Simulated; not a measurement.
# SrN2C, PBE0: a self-consistent calculation at fixed positions

Program: an electronic-structure code (development build), plane waves with its own PAW datasets. The cell is strained, with displaced atoms. It was generated, and needn't be a real material.

## Input

Lengths are in Å, energies in eV and positions fractional. Keys for the starting density, mixing and convergence are left out.

```yaml
crystal:
  lattice:
    - [1.894187, 3.396078, -0.017267]
    - [-2.117242, 3.524859, 0.00077]
    - [-2.065632, 1.205868, 4.904225]
  atoms:
    - { symbol: Sr, position: [0.506306, 0.995834, 0.507669] }
    - { symbol: "N", position: [0.078659, 0.862286, 0.237367] }
    - { symbol: "N", position: [0.949307, 0.155315, 0.752105] }
    - { symbol: C, position: [0.957656, 0.025958, 0.011688] }
kpoints:
  mp_grid: { grid: [4, 4, 2], shift: [0, 0, 0] }
magnetization:
  spin_polarized: false
scf:
  occupations: { method: fermi_dirac }
hamiltonian:
  pseudopotentials: { kind: paw }
  xc: pbe0
basis:
  ecutwfc: 420
```

## Result

The hybrid ran on the mesh above. Its free energy and density were then corrected to a 6×6×4 mesh, by adding the change that a PBE run showed between the two meshes.

- Free energy: -4567.8107 eV per cell, -1141.9527 eV per atom (its zero depends on the PAW datasets)
- Valence electrons: 24
- k-points at the start of the run: 20
- Spin: not polarised

Electrons near each atom are the smooth valence density's integral over a sphere (radii in Å: Sr 1.40, N 1.02, C 1.06). The spheres may overlap, only waves up to 11 Å⁻¹ are summed, and the values aren't ionic charges.

| Atom | Electrons |
|---|---|
| Sr 1 | 8.05 |
| N 2 | 5.62 |
| N 3 | 5.24 |
| C 4 | 5.46 |

Long-wave Fourier components of the smooth valence density, as the integral over the cell of the density times exp(-iG·r), in electrons:

| h k l | d, Å | Re | Im |
|---|---|---|---|
| 0 0 1 | 4.898 | -3.68 | 0.24 |
| 0 1 1 | 3.470 | 3.44 | -0.61 |
| 1 1 0 | 3.367 | 3.76 | -0.63 |
| 1 0 0 | 3.279 | 4.05 | 0.19 |
| 0 1 0 | 3.201 | 11.8 | -0.48 |
| 1 1 1 | 3.120 | 10.9 | -0.68 |
| 1 0 -1 | 3.077 | 9.98 | 0.36 |
| 0 1 2 | 2.566 | 2.19 | -0.85 |
| 1 1 -1 | 2.523 | 2.71 | 0.93 |
| 1 0 1 | 2.471 | 3.18 | 0.01 |
| 0 0 2 | 2.449 | -0.63 | -1.01 |
| 0 1 -1 | 2.262 | -5.59 | 0.12 |
| 1 1 2 | 2.233 | -5.74 | 0.46 |
| 1 0 -2 | 2.227 | -6.14 | 1.15 |

This state isn't known to be the ground state.
